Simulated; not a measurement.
# B2Ir3, r2SCAN with spin-orbit coupling: a self-consistent calculation at fixed positions

Program: an electronic-structure code (development build), plane waves with its own PAW datasets. The cell is a crystal's, with a point defect. It was generated, and needn't be a real material.

## Input

Lengths are in Å, energies in eV and positions fractional. Keys for the starting density, mixing and convergence are left out.

```yaml
crystal:
  lattice:
    - [2.725923, 4.896307, 0.035931]
    - [2.610024, -4.829318, 0.038772]
    - [-0.022431, 0.00119, -3.096728]
  atoms:
    - { symbol: B, position: [0.318789, 0.689859, 0.953525] }
    - { symbol: B, position: [0.662466, 0.29214, 0.058881] }
    - { symbol: Ir, position: [0.463799, 0.995974, 0.507857], spin: 1, spin_axis: [-0.00724, 0.00038, -0.99997] }
    - { symbol: Ir, position: [0.047751, 0.55452, 0.493941], spin: 1, spin_axis: [-0.00724, 0.00038, -0.99997] }
    - { symbol: Ir, position: [0.493471, 0.521047, 0.472458], spin: 1, spin_axis: [-0.00724, 0.00038, -0.99997] }
kpoints:
  mp_grid: { grid: [4, 4, 6], shift: [0.5, 0.5, 0.5] }
magnetization:
  noncollinear: true
  spin_orbit: true
scf:
  occupations: { method: gaussian, width: 0.1748 }
hamiltonian:
  pseudopotentials: { kind: paw_fr }
  xc: r2scan
basis:
  ecutwfc: 500
```

## Result

- Free energy: -36080.9072 eV per cell, -7216.1814 eV per atom (its zero depends on the PAW datasets)
- Energy extrapolated to zero smearing: -36080.8725 eV per cell
- Valence electrons: 57
- k-points at the start of the run: 96
- Spin: spinor wavefunctions
- Total spin moment of the cell: about (0.0, 0.0, -0.1) μB

Electrons near each atom are the smooth valence density's integral over a sphere (radii in Å: B 1.15, Ir 1.40). The spheres may overlap, only waves up to 11 Å⁻¹ are summed, and the values aren't ionic charges. The spin moments are the program's own, under a smooth weight round each atom that overlaps its neighbours', so an atom can show some of a neighbour's spin and they needn't add up to the total.

| Atom | Electrons | Spin moment (x, y, z), μB |
|---|---|---|
| B 1 | 3.69 | 0.00, 0.00, -0.01 |
| B 2 | 3.00 | 0.00, 0.00, 0.00 |
| Ir 3 | 16.65 | 0.00, 0.00, -0.02 |
| Ir 4 | 16.52 | 0.00, 0.00, -0.03 |
| Ir 5 | 15.91 | 0.00, 0.00, -0.09 |

Long-wave Fourier components of the smooth valence density, as its integral over the cell times exp(-iG·r), in electrons:

| h k l | d, Å | Re | Im |
|---|---|---|---|
| 1 -1 0 | 4.862 | -16.4 | -0.87 |
| 1 0 0 | 4.726 | -15.6 | -7.75 |
| 0 1 0 | 4.629 | -13.7 | 6.53 |
| 0 0 1 | 3.096 | -27.8 | -1.74 |
| 2 -1 0 | 2.800 | -7.31 | 4.47 |
| 1 -2 0 | 2.740 | -7.10 | -0.99 |
| 1 1 0 | 2.667 | -4.70 | 2.69 |
| 1 -1 1 | 2.613 | 7.00 | -0.87 |
| 1 0 -1 | 2.612 | 7.04 | 3.90 |
| 1 -1 -1 | 2.610 | 7.45 | 2.16 |
| 0 1 -1 | 2.596 | 7.56 | -6.29 |
| 1 0 1 | 2.568 | 8.07 | 5.45 |
| 0 1 1 | 2.551 | 6.61 | -1.96 |
| 2 -2 0 | 2.431 | 22.2 | 6.30 |

This state isn't known to be the ground state.
